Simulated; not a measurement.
# Ni6MnO8, PBE +U: a self-consistent calculation at fixed positions

Program: an electronic-structure code (development build), plane waves with its own PAW datasets. The cell matches entry 9013975 of the Crystallography Open Database, at 1.001 times its volume per atom.

## Input

Lengths are in Å, energies in eV and positions fractional. Keys for the starting density, mixing and convergence are left out.

```yaml
crystal:
  lattice:
    - [0.0, 4.16141406, 4.16141406]
    - [4.16141406, 0.0, 4.16141406]
    - [4.16141406, 4.16141406, 0.0]
  atoms:
    - { symbol: Ni, position: [0.5, 0.0, 0.0], spin: 2.0 }
    - { symbol: Ni, position: [0.5, 0.0, 0.5], spin: 2.0 }
    - { symbol: Ni, position: [0.0, 0.5, 0.5], spin: 2.0 }
    - { symbol: Ni, position: [0.0, 0.5, 0.0], spin: 2.0 }
    - { symbol: Ni, position: [0.5, 0.5, 0.0], spin: 2.0 }
    - { symbol: Ni, position: [0.0, 0.0, 0.5], spin: 2.0 }
    - { symbol: Mn, position: [0.0, 0.0, 0.0], spin: 4.5 }
    - { symbol: O, position: [0.25, 0.25, 0.25], spin: 0.0 }
    - { symbol: O, position: [0.75, 0.75, 0.75], spin: 0.0 }
    - { symbol: O, position: [0.769, 0.231, 0.231], spin: 0.0 }
    - { symbol: O, position: [0.231, 0.769, 0.231], spin: 0.0 }
    - { symbol: O, position: [0.231, 0.769, 0.769], spin: 0.0 }
    - { symbol: O, position: [0.769, 0.231, 0.769], spin: 0.0 }
    - { symbol: O, position: [0.231, 0.231, 0.769], spin: 0.0 }
    - { symbol: O, position: [0.769, 0.769, 0.231], spin: 0.0 }
kpoints:
  mp_grid: { grid: [4, 4, 4], shift: [0.0, 0.0, 0.0] }
magnetization:
  spin_polarized: true
scf:
  occupations: { method: fermi_dirac }
hamiltonian:
  pseudopotentials: { kind: paw }
  xc: pbe
  hubbard:
    projectors: all-electron-ortho-atomic
    sites:
      - { species: Mn, l: d, u_eff: 4.95 }
      - { species: Ni, l: d, u_eff: 1.63 }
basis:
  ecutwfc: 420
```

## Result

- Free energy: -43464.3525 eV per cell, -2897.6235 eV per atom (its zero depends on the PAW datasets)
- Energy extrapolated to zero smearing: -43464.3520 eV per cell
- Valence electrons: 171
- k-points at the start of the run: 36 (the crystal's symmetry wasn't imposed)
- Spin: collinear
- Total spin moment of the cell: about 3.0 μB

Electrons near each atom are the smooth valence density's integral over a sphere (radii in Å: Ni 1.38, Mn 1.40, O 0.95). The spheres may overlap, only waves up to 11 Å⁻¹ are summed, and the values aren't ionic charges. The spin moments are the program's own, from other spheres that don't overlap.

| Atom | Electrons | Spin moment, μB |
|---|---|---|
| Ni 1 | 17.70 | 1.50 |
| Ni 2 | 17.70 | 1.50 |
| Ni 3 | 17.70 | -1.50 |
| Ni 4 | 17.70 | -1.50 |
| Ni 5 | 17.70 | 1.50 |
| Ni 6 | 17.70 | -1.50 |
| Mn 7 | 15.74 | 2.87 |
| O 8 | 5.71 | 0.00 |
| O 9 | 5.71 | 0.00 |
| O 10 | 5.70 | -0.05 |
| O 11 | 5.70 | -0.05 |
| O 12 | 5.70 | -0.05 |
| O 13 | 5.70 | -0.05 |
| O 14 | 5.70 | -0.05 |
| O 15 | 5.70 | -0.05 |

Long-wave Fourier components of the smooth valence density, as its integral over the cell times exp(-iG·r), in electrons:

| h k l | d, Å | Re | Im |
|---|---|---|---|
| 0 0 1 | 4.805 | 16.3 | 0.00 |
| 0 1 0 | 4.805 | 16.3 | 0.00 |
| 1 0 0 | 4.805 | 16.3 | 0.00 |
| 1 1 1 | 4.805 | 16.3 | 0.00 |
| 0 1 1 | 4.161 | -18.2 | 0.00 |
| 1 0 1 | 4.161 | -18.2 | 0.00 |
| 1 1 0 | 4.161 | -18.2 | 0.00 |
| 0 1 -1 | 2.943 | -16.1 | 0.00 |
| 1 0 -1 | 2.943 | -16.1 | 0.00 |
| 1 1 2 | 2.943 | -16.1 | 0.00 |
| 1 2 1 | 2.943 | -16.1 | 0.00 |
| 1 -1 0 | 2.943 | -16.1 | 0.00 |
| 2 1 1 | 2.943 | -16.1 | 0.00 |
| 0 1 2 | 2.509 | 8.17 | 0.00 |

This state isn't known to be the ground state.
